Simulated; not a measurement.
# NbCrF6, PBE: a self-consistent calculation at fixed positions

Program: an electronic-structure code (development build), plane waves with its own PAW datasets. The cell is strained, with displaced atoms. It was generated, and needn't be a real material.

## Input

Lengths are in Å, energies in eV and positions fractional. Keys for the starting density, mixing and convergence are left out.

```yaml
crystal:
  lattice:
    - [-0.079517, 5.532919, -0.010444]
    - [5.560389, -0.079517, 0.032664]
    - [2.715517, 2.734669, -4.352391]
  atoms:
    - { symbol: Nb, position: [0.98585, 0.988929, 0.002703] }
    - { symbol: Cr, position: [0.490824, 0.51744, 0.007538] }
    - { symbol: F, position: [0.232921, 0.242035, 0.006254] }
    - { symbol: F, position: [0.265639, 0.758814, 0.988291] }
    - { symbol: F, position: [0.765286, 0.765029, 0.996483] }
    - { symbol: F, position: [0.742336, 0.220299, 0.999801] }
    - { symbol: F, position: [0.216858, 0.219515, 0.580668] }
    - { symbol: F, position: [0.761901, 0.777376, 0.428362] }
kpoints:
  mp_grid: { grid: [4, 4, 4], shift: [0.5, 0.5, 0.5] }
magnetization:
  spin_polarized: false
scf:
  occupations: { method: fermi_dirac }
  lower_state_search: "off"
hamiltonian:
  pseudopotentials: { kind: paw }
  xc: pbe
basis:
  ecutwfc: 420
```

## Result

- Free energy: -12781.5917 eV per cell, -1597.6990 eV per atom (its zero depends on the PAW datasets)
- Energy extrapolated to zero smearing: -12781.4558 eV per cell
- Valence electrons: 69
- k-points at the start of the run: 32
- Spin: not polarised

Electrons near each atom are the smooth valence density's integral over a sphere (radii in Å: Nb 1.40, Cr 1.40, F 0.96). The spheres may overlap, only waves up to 11 Å⁻¹ are summed, and the values aren't ionic charges.

| Atom | Electrons |
|---|---|
| Nb 1 | 12.92 |
| Cr 2 | 13.38 |
| F 3 | 6.76 |
| F 4 | 6.78 |
| F 5 | 6.89 |
| F 6 | 6.77 |
| F 7 | 6.77 |
| F 8 | 6.76 |

Long-wave Fourier components of the smooth valence density, as its integral over the cell times exp(-iG·r), in electrons:

| h k l | d, Å | Re | Im |
|---|---|---|---|
| 0 1 0 | 4.713 | 2.69 | 1.93 |
| 1 0 1 | 4.679 | 2.49 | 0.63 |
| 1 0 0 | 4.665 | -0.02 | 0.25 |
| 0 1 1 | 4.664 | 3.33 | 2.22 |
| 0 0 1 | 4.363 | 34.0 | 0.00 |
| 1 -1 0 | 3.978 | 31.3 | 4.12 |
| 1 1 1 | 3.866 | 30.7 | 1.91 |
| 1 -1 1 | 2.955 | 6.42 | 1.67 |
| 1 -1 -1 | 2.924 | 5.81 | 3.18 |
| 1 1 0 | 2.901 | 5.32 | 0.35 |
| 1 1 2 | 2.885 | 6.73 | 0.85 |
| 0 2 1 | 2.779 | 4.60 | -2.89 |
| 2 0 1 | 2.766 | 4.40 | 2.79 |
| 0 1 -1 | 2.590 | -6.46 | 0.84 |

This state isn't known to be the ground state.
